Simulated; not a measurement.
# La3Mg3Si3, a composed functional: a self-consistent calculation at fixed positions

Program: an electronic-structure code (development build), plane waves with its own PAW datasets. The cell is a known structure type with other elements put in, then strained and with its atoms displaced. It was generated, and needn't be a real material.

## Input

Lengths are in Å, energies in eV and positions fractional. Keys for the starting density, mixing and convergence are left out.

```yaml
crystal:
  lattice:
    - [7.384844, -0.134562, 0.077622]
    - [-3.808956, 6.333071, -0.044922]
    - [0.047473, -0.004316, 4.396002]
  atoms:
    - { symbol: La, position: [0.419483, 0.967364, 0.008123] }
    - { symbol: La, position: [0.550867, 0.573941, 0.073958] }
    - { symbol: La, position: [0.024851, 0.442325, 0.061491] }
    - { symbol: Mg, position: [0.749191, 0.009793, 0.460607] }
    - { symbol: Mg, position: [0.211546, 0.219502, 0.426051] }
    - { symbol: Mg, position: [0.98467, 0.75629, 0.50182] }
    - { symbol: Si, position: [0.002434, 0.031733, 0.9729] }
    - { symbol: Si, position: [0.666904, 0.307891, 0.514815] }
    - { symbol: Si, position: [0.319439, 0.668592, 0.454744] }
kpoints:
  mp_grid: { grid: [3, 3, 4], shift: [0.5, 0.5, 0.5] }
magnetization:
  spin_polarized: false
scf:
  occupations: { method: fermi_dirac }
  lower_state_search: "off"
hamiltonian:
  pseudopotentials: { kind: paw }
  xc:
    exchange: { pbe: { weight: 1.0, kappa: 0.867, mu: 0.2319 } }
    correlation: pbe
basis:
  ecutwfc: 420
```

## Result

- Free energy: -26485.8794 eV per cell, -2942.8755 eV per atom (its zero depends on the PAW datasets)
- Energy extrapolated to zero smearing: -26485.7628 eV per cell
- Valence electrons: 75
- k-points at the start of the run: 18
- Spin: not polarised

Electrons near each atom are the smooth valence density's integral over a sphere (radii in Å: La 1.40, Mg 1.40, Si 1.40). The spheres may overlap, only waves up to 11 Å⁻¹ are summed, and the values aren't ionic charges.

| Atom | Electrons |
|---|---|
| La 1 | 8.37 |
| La 2 | 8.35 |
| La 3 | 8.45 |
| Mg 4 | 9.14 |
| Mg 5 | 9.15 |
| Mg 6 | 9.00 |
| Si 7 | 3.28 |
| Si 8 | 3.25 |
| Si 9 | 3.60 |

Long-wave Fourier components of the smooth valence density, as its integral over the cell times exp(-iG·r), in electrons:

| h k l | d, Å | Re | Im |
|---|---|---|---|
| 1 -1 0 | 6.463 | 1.65 | 4.20 |
| 0 1 0 | 6.263 | 4.21 | 1.28 |
| 1 0 0 | 6.258 | 4.18 | -1.82 |
| 0 0 1 | 4.395 | -7.28 | -11.6 |
| 1 -2 0 | 3.692 | -8.64 | 6.35 |
| 2 -1 0 | 3.690 | -4.07 | -6.79 |
| 1 -1 1 | 3.668 | -4.34 | -1.43 |
| 1 0 1 | 3.627 | -12.1 | -3.15 |
| 1 -1 -1 | 3.602 | -12.2 | 4.82 |
| 0 1 -1 | 3.600 | -7.10 | -0.92 |
| 0 1 1 | 3.595 | -12.1 | 2.48 |
| 1 1 0 | 3.578 | -7.20 | 3.83 |
| 1 0 -1 | 3.568 | -8.39 | -3.56 |
| 2 -2 0 | 3.232 | 3.79 | -1.77 |

This state isn't known to be the ground state.
